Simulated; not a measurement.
# Rh2AsSn, r2SCAN: a self-consistent calculation at fixed positions

Program: an electronic-structure code (development build), plane waves with its own PAW datasets. The cell is a known structure type with other elements put in, then strained and with its atoms displaced. It was generated, and needn't be a real material.

## Input

Lengths are in Å, energies in eV and positions fractional. Keys for the starting density, mixing and convergence are left out.

```yaml
crystal:
  lattice:
    - [-0.032389, 3.249223, 3.283781]
    - [3.086071, -0.010117, 3.261509]
    - [3.097176, 3.238057, -0.021222]
  atoms:
    - { symbol: Rh, position: [0.237263, 0.265001, 0.272344] }
    - { symbol: Rh, position: [0.71281, 0.770673, 0.748197] }
    - { symbol: As, position: [0.001322, 0.976053, 0.993875] }
    - { symbol: Sn, position: [0.555971, 0.487752, 0.451777] }
kpoints:
  mp_grid: { grid: [5, 5, 5], shift: [0.0, 0.0, 0.5] }
magnetization:
  spin_polarized: false
scf:
  occupations: { method: fermi_dirac, width: 0.0701 }
  lower_state_search: "off"
hamiltonian:
  pseudopotentials: { kind: paw }
  xc: r2scan
basis:
  ecutwfc: 500
```

## Result

- Free energy: -23734.0340 eV per cell, -5933.5085 eV per atom (its zero depends on the PAW datasets)
- Energy extrapolated to zero smearing: -23734.0077 eV per cell
- Valence electrons: 63
- k-points at the start of the run: 63
- Spin: not polarised

Electrons near each atom are the smooth valence density's integral over a sphere (radii in Å: Rh 1.40, As 1.40, Sn 1.40). The spheres may overlap, only waves up to 11 Å⁻¹ are summed, and the values aren't ionic charges.

| Atom | Electrons |
|---|---|
| Rh 1 | 16.33 |
| Rh 2 | 16.32 |
| As 3 | 14.03 |
| Sn 4 | 12.45 |

Long-wave Fourier components of the smooth valence density, as its integral over the cell times exp(-iG·r), in electrons:

| h k l | d, Å | Re | Im |
|---|---|---|---|
| 1 0 0 | 3.733 | 0.43 | 2.91 |
| 0 0 1 | 3.715 | 0.28 | -2.29 |
| 0 1 0 | 3.698 | 2.09 | 0.89 |
| 1 1 1 | 3.682 | 4.93 | 1.68 |
| 1 1 0 | 3.283 | -4.13 | -1.93 |
| 1 0 1 | 3.249 | -3.37 | -2.22 |
| 0 1 1 | 3.108 | -3.92 | 9.01 |
| 2 1 1 | 2.309 | 29.8 | 1.63 |
| 0 1 -1 | 2.309 | 30.4 | -1.26 |
| 1 0 -1 | 2.272 | 28.6 | -0.53 |
| 1 -1 0 | 2.253 | 28.6 | 0.47 |
| 1 2 1 | 2.242 | 29.0 | 1.13 |
| 1 1 2 | 2.238 | 28.8 | 2.36 |
| 2 1 0 | 1.977 | 4.57 | 4.32 |

This state isn't known to be the ground state.
